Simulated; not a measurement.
# GeGa, a composed functional: a self-consistent calculation at fixed positions

Program: an electronic-structure code (development build), plane waves with its own PAW datasets. The cell is a known structure type with other elements put in, at an estimated volume. It was generated, and needn't be a real material.

## Input

Lengths are in Å, energies in eV and positions fractional. Keys for the starting density, mixing and convergence are left out.

```yaml
crystal:
  lattice:
    - [0.0, 2.574564, 2.574564]
    - [2.574564, 0.0, 2.574564]
    - [2.574564, 2.574564, 0.0]
  atoms:
    - { symbol: Ge, position: [0.0, 0.0, 0.0] }
    - { symbol: Ga, position: [0.5, 0.5, 0.5] }
kpoints:
  mp_grid: { grid: [4, 4, 4], shift: [0, 0, 0] }
magnetization:
  spin_polarized: false
scf:
  occupations: { method: fermi_dirac }
hamiltonian:
  pseudopotentials: { kind: paw }
  xc:
    exchange: pbe
    correlation: pbe
    exx: [{ coeff: 0.392, omega: 0.802 }, { coeff: 0.13 }]
basis:
  ecutwfc: 420
```

## Result

The hybrid ran on the mesh above. Its free energy and density were then corrected to a 6×6×6 mesh, by adding the change that a PBE run showed between the two meshes.

- Free energy: -8079.0902 eV per cell, -4039.5451 eV per atom (its zero depends on the PAW datasets)
- Valence electrons: 27
- k-points at the start of the run: 8
- Spin: not polarised

Electrons near each atom are the smooth valence density's integral over a sphere (radii in Å: Ge 1.40, Ga 1.40). The spheres may overlap, only waves up to 11 Å⁻¹ are summed, and the values aren't ionic charges.

| Atom | Electrons |
|---|---|
| Ge 1 | 13.07 |
| Ga 2 | 12.24 |

Long-wave Fourier components of the smooth valence density, as its integral over the cell times exp(-iG·r), in electrons:

| h k l | d, Å | Re | Im |
|---|---|---|---|
| 0 0 1 | 2.973 | 0.57 | 0.00 |
| 0 1 0 | 2.973 | 0.57 | 0.00 |
| 1 0 0 | 2.973 | 0.57 | 0.00 |
| 1 1 1 | 2.973 | 0.57 | 0.00 |
| 0 1 1 | 2.575 | 17.0 | 0.00 |
| 1 0 1 | 2.575 | 17.0 | 0.00 |
| 1 1 0 | 2.575 | 17.0 | 0.00 |
| 0 1 -1 | 1.821 | 13.2 | 0.00 |
| 1 0 -1 | 1.821 | 13.2 | 0.00 |
| 1 1 2 | 1.821 | 13.2 | 0.00 |
| 1 2 1 | 1.821 | 13.2 | 0.00 |
| 1 -1 0 | 1.821 | 13.2 | 0.00 |
| 2 1 1 | 1.821 | 13.2 | 0.00 |
| 0 1 2 | 1.552 | 0.25 | 0.00 |

This state isn't known to be the ground state.
